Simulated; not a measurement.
# BrBi2O4Yb, a composed functional +U: a self-consistent calculation at fixed positions

Program: an electronic-structure code (development build), plane waves with its own PAW datasets. The cell is a slab in vacuum. It was generated, and needn't be a real material.

## Input

Lengths are in Å, energies in eV and positions fractional. Keys for the starting density, mixing and convergence are left out.

```yaml
crystal:
  lattice:
    - [9.187049, 0.0, 0.0]
    - [-0.093716, 3.773158, 0.0]
    - [0.0, 0.0, 19.1444626]
  atoms:
    - { symbol: Br, position: [0.506567, 0.00183, 0.55445709] }
    - { symbol: Bi, position: [0.72975, 0.505104, 0.45351727] }
    - { symbol: Bi, position: [0.275682, 0.493324, 0.44399262] }
    - { symbol: O, position: [0.866487, 0.538433, 0.55305429] }
    - { symbol: O, position: [0.861478, 0.029879, 0.44442373] }
    - { symbol: O, position: [0.155218, 0.478732, 0.55562899] }
    - { symbol: O, position: [0.130427, 0.056024, 0.45999806] }
    - { symbol: Yb, position: [0.016813, 0.026025, 0.55600739] }
kpoints:
  mp_grid: { grid: [2, 5, 1], shift: [0.0, 0.0, 0.0] }
magnetization:
  spin_polarized: true
scf:
  occupations: { method: fermi_dirac }
hamiltonian:
  pseudopotentials: { kind: paw }
  xc: { exchange: r2scan, correlation: pbe }
  hubbard:
    projectors: all-electron-ortho-atomic
    sites: [{ species: Yb, l: f, u_eff: 3.52 }]
efield:
  axis: 3
  dipole_correction: true
basis:
  ecutwfc: 500
```

## Result

- Free energy: -43688.3076 eV per cell, -5461.0384 eV per atom (its zero depends on the PAW datasets)
- Energy extrapolated to zero smearing: -43688.3070 eV per cell
- Valence electrons: 85
- k-points at the start of the run: 6
- Spin: collinear
- Total spin moment of the cell: about 1.0 μB

Electrons near each atom are the smooth valence density's integral over a sphere (radii in Å: Br 1.40, Bi 1.40, O 0.95, Yb 1.40). The spheres may overlap, only waves up to 11 Å⁻¹ are summed, and the values aren't ionic charges. The spin moments are the program's own, from other spheres that don't overlap.

| Atom | Electrons | Spin moment, μB |
|---|---|---|
| Br 1 | 5.99 | 0.00 |
| Bi 2 | 12.59 | 0.00 |
| Bi 3 | 12.55 | 0.00 |
| O 4 | 5.62 | 0.02 |
| O 5 | 5.61 | 0.00 |
| O 6 | 5.64 | 0.02 |
| O 7 | 5.66 | 0.00 |
| Yb 8 | 21.99 | 0.94 |

Eigenvalues of the Hubbard occupation matrices (spin up; spin down):

- Yb 8 4f: 1.00 1.00 1.00 1.00 1.00 1.00 1.00; 0.07 1.00 1.00 1.00 1.00 1.00 1.00

Long-wave Fourier components of the smooth valence density, as its integral over the cell times exp(-iG·r), in electrons:

| h k l | d, Å | Re | Im |
|---|---|---|---|
| 0 0 1 | 19.145 | -79.3 | 1.76 |
| 0 0 2 | 9.572 | 63.4 | -3.25 |
| 1 0 0 | 9.184 | 27.2 | -2.23 |
| 1 0 1 | 8.281 | -24.8 | 8.62 |
| 1 0 -1 | 8.281 | -26.3 | -4.72 |
| 1 0 2 | 6.627 | 19.3 | -13.5 |
| 1 0 -2 | 6.627 | 22.2 | 11.1 |
| 0 0 3 | 6.381 | -41.0 | 4.18 |
| 1 0 3 | 5.241 | -11.6 | 16.2 |
| 1 0 -3 | 5.241 | -15.7 | -15.8 |
| 0 0 4 | 4.786 | 16.6 | -4.30 |
| 2 0 0 | 4.592 | -0.68 | -3.46 |
| 2 0 1 | 4.465 | 3.07 | 17.3 |
| 2 0 -1 | 4.465 | -1.62 | -10.5 |

This state isn't known to be the ground state.
